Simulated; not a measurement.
# MoKRb2F6, r2SCAN: a self-consistent calculation at fixed positions

Program: an electronic-structure code (development build), plane waves with its own PAW datasets. The cell is strained, with displaced atoms. It was generated, and needn't be a real material.

## Input

Lengths are in Å, energies in eV and positions fractional. Keys for the starting density, mixing and convergence are left out.

```yaml
crystal:
  lattice:
    - [0.125945, 4.404942, 4.308018]
    - [4.45322, 0.042197, 4.391766]
    - [4.398939, 4.434409, 0.096478]
  atoms:
    - { symbol: Mo, position: [0.985689, 0.9938, 0.014272] }
    - { symbol: K, position: [0.485928, 0.494015, 0.51875] }
    - { symbol: Rb, position: [0.260632, 0.226746, 0.260326] }
    - { symbol: Rb, position: [0.749678, 0.734054, 0.767959] }
    - { symbol: F, position: [0.769406, 0.242023, 0.226428] }
    - { symbol: F, position: [0.208053, 0.782209, 0.223245] }
    - { symbol: F, position: [0.233981, 0.759198, 0.779515] }
    - { symbol: F, position: [0.78565, 0.220381, 0.788682] }
    - { symbol: F, position: [0.216178, 0.255352, 0.759805] }
    - { symbol: F, position: [0.763097, 0.773808, 0.22485] }
kpoints:
  mp_grid: { grid: [4, 4, 4], shift: [0.5, 0.5, 0.5] }
magnetization:
  spin_polarized: false
scf:
  occupations: { method: fermi_dirac }
  lower_state_search: "off"
hamiltonian:
  pseudopotentials: { kind: paw }
  xc: r2scan
basis:
  ecutwfc: 500
```

## Result

- Free energy: -17933.3329 eV per cell, -1793.3333 eV per atom (its zero depends on the PAW datasets)
- Energy extrapolated to zero smearing: -17933.1542 eV per cell
- Valence electrons: 83
- k-points at the start of the run: 32
- Spin: not polarised

Electrons near each atom are the smooth valence density's integral over a sphere (radii in Å: Mo 1.40, K 1.40, Rb 1.40, F 0.96). The spheres may overlap, only waves up to 11 Å⁻¹ are summed, and the values aren't ionic charges.

| Atom | Electrons |
|---|---|
| Mo 1 | 13.44 |
| K 2 | 8.08 |
| Rb 3 | 7.45 |
| Rb 4 | 7.45 |
| F 5 | 6.77 |
| F 6 | 6.80 |
| F 7 | 6.77 |
| F 8 | 6.81 |
| F 9 | 6.76 |
| F 10 | 6.81 |

Long-wave Fourier components of the smooth valence density, as its integral over the cell times exp(-iG·r), in electrons:

| h k l | d, Å | Re | Im |
|---|---|---|---|
| 1 1 1 | 5.129 | 9.68 | 0.22 |
| 0 1 0 | 5.065 | 8.09 | 0.07 |
| 0 0 1 | 4.978 | 10.3 | -0.20 |
| 1 0 0 | 4.934 | 9.80 | 0.49 |
| 1 0 1 | 4.398 | 19.0 | 2.54 |
| 0 1 1 | 4.360 | 17.7 | -2.30 |
| 1 1 0 | 4.299 | 17.6 | 1.32 |
| 1 2 1 | 3.127 | 10.9 | 2.77 |
| 1 1 2 | 3.122 | 12.3 | 0.27 |
| 2 1 1 | 3.078 | 12.1 | -0.14 |
| 1 -1 0 | 3.071 | 11.3 | 0.88 |
| 0 1 -1 | 3.071 | 11.3 | 5.03 |
| 1 0 -1 | 2.999 | 10.4 | 3.23 |
| 1 2 2 | 2.671 | 2.50 | 0.24 |

This state isn't known to be the ground state.
